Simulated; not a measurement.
# Ba3As4Li3Sm, PBE: a self-consistent calculation at fixed positions

Program: an electronic-structure code (development build), plane waves with its own PAW datasets. The cell is a crystal's, with a point defect. It was generated, and needn't be a real material.

## Input

Lengths are in Å, energies in eV and positions fractional. Keys for the starting density, mixing and convergence are left out.

```yaml
crystal:
  lattice:
    - [-0.01286, 7.450933, -0.007415]
    - [4.874694, -0.008432, 0.009985]
    - [2.414312, 3.729335, -8.123503]
  atoms:
    - { symbol: Ba, position: [0.005141, 0.999909, 0.992376] }
    - { symbol: Ba, position: [0.632042, 0.130477, 0.737021] }
    - { symbol: Ba, position: [0.369425, 0.86033, 0.26183] }
    - { symbol: As, position: [0.673777, 0.500603, 0.998651] }
    - { symbol: As, position: [0.328511, 0.499694, 0.997214] }
    - { symbol: As, position: [0.216392, 0.214404, 0.57636] }
    - { symbol: As, position: [0.79335, 0.785572, 0.421267] }
    - { symbol: Li, position: [0.626951, 0.324642, 0.356622] }
    - { symbol: Sm, position: [0.012702, 0.319302, 0.361933] }
    - { symbol: Li, position: [0.380369, 0.682194, 0.635968] }
    - { symbol: Li, position: [0.98354, 0.686838, 0.635985] }
kpoints:
  mp_grid: { grid: [3, 4, 3], shift: [0.5, 0.0, 0.0] }
magnetization:
  spin_polarized: false
scf:
  occupations: { method: fermi_dirac }
  lower_state_search: "off"
hamiltonian:
  pseudopotentials: { kind: paw }
  xc: pbe
basis:
  ecutwfc: 420
```

## Result

- Free energy: -46136.8428 eV per cell, -4194.2584 eV per atom (its zero depends on the PAW datasets)
- Energy extrapolated to zero smearing: -46136.4024 eV per cell
- Valence electrons: 115
- k-points at the start of the run: 19
- Spin: not polarised

Electrons near each atom are the smooth valence density's integral over a sphere (radii in Å: Ba 1.40, As 1.40, Li 1.40, Sm 1.40). The spheres may overlap, only waves up to 11 Å⁻¹ are summed, and the values aren't ionic charges.

| Atom | Electrons |
|---|---|
| Ba 1 | 7.36 |
| Ba 2 | 7.39 |
| Ba 3 | 7.41 |
| As 4 | 13.97 |
| As 5 | 14.02 |
| As 6 | 14.03 |
| As 7 | 14.11 |
| Li 8 | 2.59 |
| Sm 9 | 13.86 |
| Li 10 | 2.53 |
| Li 11 | 2.58 |

Long-wave Fourier components of the smooth valence density, as its integral over the cell times exp(-iG·r), in electrons:

| h k l | d, Å | Re | Im |
|---|---|---|---|
| 0 0 1 | 8.125 | -4.21 | -8.46 |
| 1 0 1 | 6.778 | -15.4 | -8.07 |
| 1 0 0 | 6.768 | 3.60 | -1.07 |
| 0 1 0 | 4.674 | -13.4 | -8.49 |
| 0 1 1 | 4.664 | -12.0 | 9.18 |
| 1 0 2 | 4.385 | -16.6 | 9.71 |
| 1 0 -1 | 4.377 | -21.8 | 7.90 |
| 1 -1 0 | 4.086 | 24.0 | 7.67 |
| 1 1 1 | 4.073 | 23.7 | 7.65 |
| 0 0 2 | 4.062 | 29.3 | 9.98 |
| 2 0 1 | 3.725 | 11.4 | -6.81 |
| 1 -1 1 | 3.657 | 5.17 | -2.11 |
| 1 1 0 | 3.644 | -6.48 | -6.88 |
| 1 -1 -1 | 3.643 | -6.40 | -7.14 |

This state isn't known to be the ground state.
